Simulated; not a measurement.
# Pa4, a composed functional: a self-consistent calculation at fixed positions

Program: an electronic-structure code (development build), plane waves with its own PAW datasets. The cell is a known structure type with other elements put in, at an estimated volume. It was generated, and needn't be a real material.

## Input

Lengths are in Å, energies in eV and positions fractional. Keys for the starting density, mixing and convergence are left out.

```yaml
crystal:
  lattice:
    - [1.658222, 2.872122, 0.0]
    - [-1.658222, 2.872122, 0.0]
    - [0.0, 0.0, 10.739777]
  atoms:
    - { symbol: Pa, position: [0.0, 0.0, 0.0] }
    - { symbol: Pa, position: [0.0, 0.0, 0.5] }
    - { symbol: Pa, position: [0.33333, 0.33334, 0.75] }
    - { symbol: Pa, position: [0.66666, 0.66667, 0.25] }
kpoints:
  mp_grid: { grid: [6, 6, 2], shift: [0.0, 0.0, 0.0] }
magnetization:
  spin_polarized: false
scf:
  occupations: { method: gaussian, width: 0.1248 }
  lower_state_search: "off"
hamiltonian:
  pseudopotentials: { kind: paw }
  xc: { exchange: r2scan, correlation: pbe }
basis:
  ecutwfc: 500
```

## Result

- Free energy: -54620.4796 eV per cell, -13655.1199 eV per atom (its zero depends on the PAW datasets)
- Energy extrapolated to zero smearing: -54620.4519 eV per cell
- Valence electrons: 52
- k-points at the start of the run: 14
- Spin: not polarised

Electrons near each atom are the smooth valence density's integral over a sphere (radii in Å: Pa 1.40). The spheres may overlap, only waves up to 11 Å⁻¹ are summed, and the values aren't ionic charges.

| Atom | Electrons |
|---|---|
| Pa 1 | 9.93 |
| Pa 2 | 9.93 |
| Pa 3 | 9.93 |
| Pa 4 | 9.93 |

Long-wave Fourier components of the smooth valence density, as its integral over the cell times exp(-iG·r), in electrons:

| h k l | d, Å | Re | Im |
|---|---|---|---|
| 0 1 0 | 2.872 | 4.29 | 0.00 |
| 1 0 0 | 2.872 | 4.29 | 0.00 |
| 1 1 0 | 2.872 | 4.29 | 0.00 |
| 0 1 1 | 2.775 | 6.85 | 0.00 |
| 0 1 -1 | 2.775 | -6.85 | 0.00 |
| 1 0 1 | 2.775 | 6.85 | 0.00 |
| 1 0 -1 | 2.775 | -6.85 | 0.00 |
| 1 1 1 | 2.775 | -6.85 | 0.00 |
| 1 1 -1 | 2.775 | 6.85 | 0.00 |
| 0 0 4 | 2.685 | 14.6 | 0.00 |
| 0 1 2 | 2.533 | 9.53 | 0.00 |
| 0 1 -2 | 2.533 | 9.53 | 0.00 |
| 1 0 2 | 2.533 | 9.53 | 0.00 |
| 1 0 -2 | 2.533 | 9.53 | 0.00 |

This state isn't known to be the ground state.
